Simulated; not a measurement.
# ScB2Co3, a composed functional: a self-consistent calculation at fixed positions

Program: an electronic-structure code (development build), plane waves with its own PAW datasets. The cell is strained, with displaced atoms. It was generated, and needn't be a real material.

## Input

Lengths are in Å, energies in eV and positions fractional. Keys for the starting density, mixing and convergence are left out.

```yaml
crystal:
  lattice:
    - [4.917087, 0.033306, -0.027592]
    - [-2.429699, 4.351907, 0.032658]
    - [-0.017001, 0.01342, 2.929744]
  atoms:
    - { symbol: Sc, position: [0.97763, 0.014067, 0.002433] }
    - { symbol: B, position: [0.33257, 0.66645, 0.988202] }
    - { symbol: B, position: [0.666346, 0.332934, 0.995927] }
    - { symbol: Co, position: [0.486059, 0.975941, 0.482345] }
    - { symbol: Co, position: [0.481981, 0.47556, 0.494029] }
    - { symbol: Co, position: [0.006061, 0.497049, 0.528986] }
kpoints:
  mp_grid: { grid: [3, 3, 4], shift: [0, 0, 0] }
magnetization:
  spin_polarized: false
scf:
  occupations: { method: fermi_dirac }
hamiltonian:
  pseudopotentials: { kind: paw }
  xc:
    exchange: hjs_pbesol
    correlation: pbesol
    exx: { coeff: 0.279, omega: 0.204 }
basis:
  ecutwfc: 420
```

## Result

The hybrid ran on the mesh above. Its free energy and density were then corrected to a 4×4×6 mesh, by adding the change that a PBEsol run showed between the two meshes.

- Free energy: -17732.8868 eV per cell, -2955.4811 eV per atom (its zero depends on the PAW datasets)
- Valence electrons: 68
- k-points at the start of the run: 19
- Spin: not polarised

Electrons near each atom are the smooth valence density's integral over a sphere (radii in Å: Sc 1.40, B 1.15, Co 1.39). The spheres may overlap, only waves up to 11 Å⁻¹ are summed, and the values aren't ionic charges.

| Atom | Electrons |
|---|---|
| Sc 1 | 9.52 |
| B 2 | 3.21 |
| B 3 | 3.04 |
| Co 4 | 17.49 |
| Co 5 | 17.51 |
| Co 6 | 17.54 |

Long-wave Fourier components of the smooth valence density, as its integral over the cell times exp(-iG·r), in electrons:

| h k l | d, Å | Re | Im |
|---|---|---|---|
| 0 1 0 | 4.368 | -8.59 | -1.02 |
| 1 0 0 | 4.309 | -8.50 | -2.37 |
| 1 -1 0 | 4.260 | -8.73 | 3.01 |
| 0 0 1 | 2.929 | -28.5 | 0.48 |
| 1 1 0 | 2.521 | -4.42 | 0.77 |
| 1 -2 0 | 2.491 | -4.16 | 5.43 |
| 2 -1 0 | 2.458 | -4.63 | 2.39 |
| 0 1 1 | 2.443 | 15.4 | -3.21 |
| 1 -1 -1 | 2.430 | 15.0 | 1.63 |
| 1 0 -1 | 2.429 | 15.3 | -0.22 |
| 0 1 -1 | 2.423 | 15.0 | 2.78 |
| 1 0 1 | 2.416 | 15.2 | 6.90 |
| 1 -1 1 | 2.398 | 14.7 | -1.07 |
| 0 2 0 | 2.184 | 33.5 | 5.75 |

This state isn't known to be the ground state.
